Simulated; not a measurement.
# Yb2Zn2Sn2, PBE +U: a self-consistent calculation at fixed positions

Program: an electronic-structure code (development build), plane waves with its own PAW datasets. The cell matches entry 1527807 of the Crystallography Open Database, at 0.961 times its volume per atom.

## Input

Lengths are in Å, energies in eV and positions fractional. Keys for the starting density, mixing and convergence are left out.

```yaml
crystal:
  lattice:
    - [4.58772114, 0.0, 0.0]
    - [-2.29386057, 3.97308098, 0.0]
    - [0.0, 0.0, 7.37745822]
  atoms:
    - { symbol: Yb, position: [0.0, 0.0, 0.25] }
    - { symbol: Yb, position: [0.0, 0.0, 0.75] }
    - { symbol: Zn, position: [0.3333, 0.6667, 0.0619] }
    - { symbol: Zn, position: [0.6666, 0.3333, 0.5619] }
    - { symbol: Sn, position: [0.3333, 0.6667, 0.4778] }
    - { symbol: Sn, position: [0.6666, 0.3333, 0.9778] }
kpoints:
  mp_grid: { grid: [5, 5, 3], shift: [0.0, 0.0, 0.0] }
magnetization:
  spin_polarized: true
scf:
  occupations: { method: gaussian, width: 0.0281 }
hamiltonian:
  pseudopotentials: { kind: paw }
  xc: pbe
  hubbard:
    projectors: all-electron-ortho-atomic
    sites: [{ species: Yb, l: f, u_eff: 6.0 }]
basis:
  ecutwfc: 420
```

## Result

- Free energy: -46278.6930 eV per cell, -7713.1155 eV per atom (its zero depends on the PAW datasets)
- Energy extrapolated to zero smearing: -46278.6927 eV per cell
- Valence electrons: 100
- k-points at the start of the run: 24
- Spin: collinear, with every site's spin moment under 0.01 μB

Electrons near each atom are the smooth valence density's integral over a sphere (radii in Å: Yb 1.40, Zn 1.40, Sn 1.40). The spheres may overlap, only waves up to 11 Å⁻¹ are summed, and the values aren't ionic charges.

| Atom | Electrons |
|---|---|
| Yb 1 | 22.16 |
| Yb 2 | 22.16 |
| Zn 3 | 11.29 |
| Zn 4 | 11.29 |
| Sn 5 | 12.42 |
| Sn 6 | 12.42 |

Long-wave Fourier components of the smooth valence density, as its integral over the cell times exp(-iG·r), in electrons:

| h k l | d, Å | Re | Im |
|---|---|---|---|
| 1 0 0 | 3.973 | 18.2 | -0.01 |
| 1 -1 0 | 3.973 | 18.2 | -0.01 |
| 0 1 0 | 3.973 | 18.2 | 0.00 |
| 0 0 2 | 3.689 | -5.03 | -7.87 |
| 1 0 1 | 3.498 | -8.27 | 1.24 |
| 1 0 -1 | 3.498 | 8.27 | 1.24 |
| 1 -1 1 | 3.498 | 8.27 | -1.24 |
| 1 -1 -1 | 3.498 | -8.27 | -1.24 |
| 0 1 1 | 3.498 | 8.27 | -1.24 |
| 0 1 -1 | 3.498 | -8.27 | -1.24 |
| 1 0 2 | 2.703 | -43.7 | 3.50 |
| 1 0 -2 | 2.703 | -43.7 | -3.51 |
| 1 -1 2 | 2.703 | -43.7 | 3.50 |
| 1 -1 -2 | 2.703 | -43.7 | -3.51 |

This state isn't known to be the ground state.
